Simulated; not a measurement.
# As2Al2B7, LDA with spin-orbit coupling: a self-consistent calculation at fixed positions

Program: an electronic-structure code (development build), plane waves with its own PAW datasets. The cell is a known structure type with other elements put in, at an estimated volume. It was generated, and needn't be a real material.

## Input

Lengths are in Å, energies in eV and positions fractional. Keys for the starting density, mixing and convergence are left out.

```yaml
crystal:
  lattice:
    - [3.312502, 4.299908, 0.0]
    - [3.312502, -4.299908, 0.0]
    - [1.03836, 0.0, -4.598953]
  atoms:
    - { symbol: As, position: [0.77188, 0.77188, 0.4066] }
    - { symbol: As, position: [0.22812, 0.22812, 0.5934] }
    - { symbol: Al, position: [0.69269, 0.30731, 0.0] }
    - { symbol: Al, position: [0.30731, 0.69269, 0.0] }
    - { symbol: B, position: [0.6069, 0.6069, 0.7208] }
    - { symbol: B, position: [0.3931, 0.3931, 0.2792] }
    - { symbol: B, position: [0.0, 0.0, 0.5] }
    - { symbol: B, position: [0.6086, 0.926, 0.2164] }
    - { symbol: B, position: [0.074, 0.3914, 0.7836] }
    - { symbol: B, position: [0.3914, 0.074, 0.7836] }
    - { symbol: B, position: [0.926, 0.6086, 0.2164] }
kpoints:
  mp_grid: { grid: [4, 4, 4], shift: [0.5, 0.5, 0.5] }
magnetization:
  noncollinear: true
  spin_orbit: true
scf:
  occupations: { method: fermi_dirac, width: 0.0134 }
hamiltonian:
  pseudopotentials: { kind: paw_fr }
  xc: lda
basis:
  ecutwfc: 420
```

## Result

- Free energy: -11592.0659 eV per cell, -1053.8242 eV per atom (its zero depends on the PAW datasets)
- Energy extrapolated to zero smearing: -11592.0648 eV per cell
- Valence electrons: 57
- k-points at the start of the run: 20
- Spin: spinor wavefunctions, with every site's spin moment under 0.01 μB

Electrons near each atom are the smooth valence density's integral over a sphere (radii in Å: As 1.40, Al 1.40, B 1.15). The spheres may overlap, only waves up to 11 Å⁻¹ are summed, and the values aren't ionic charges.

| Atom | Electrons |
|---|---|
| As 1 | 16.43 |
| As 2 | 16.43 |
| Al 3 | 2.79 |
| Al 4 | 2.79 |
| B 5 | 3.33 |
| B 6 | 3.33 |
| B 7 | 3.72 |
| B 8 | 3.27 |
| B 9 | 3.27 |
| B 10 | 3.27 |
| B 11 | 3.27 |

Long-wave Fourier components of the smooth valence density, as its integral over the cell times exp(-iG·r), in electrons:

| h k l | d, Å | Re | Im |
|---|---|---|---|
| 0 1 0 | 5.166 | 1.50 | 0.00 |
| 1 0 0 | 5.166 | 1.50 | 0.00 |
| 0 0 1 | 4.599 | -18.6 | 0.00 |
| 1 -1 0 | 4.300 | 24.8 | 0.00 |
| 0 1 1 | 3.782 | 9.55 | 0.00 |
| 1 0 1 | 3.782 | 9.55 | 0.00 |
| 1 1 0 | 3.231 | -22.6 | 0.00 |
| 0 1 -1 | 3.169 | -16.7 | 0.00 |
| 1 0 -1 | 3.169 | -16.7 | 0.00 |
| 1 -1 1 | 3.141 | -20.8 | 0.00 |
| 1 -1 -1 | 3.141 | -20.8 | 0.00 |
| 1 1 1 | 2.969 | 21.5 | 0.00 |
| 1 -2 0 | 2.620 | 1.96 | 0.00 |
| 2 -1 0 | 2.620 | 1.96 | 0.00 |

This state isn't known to be the ground state.
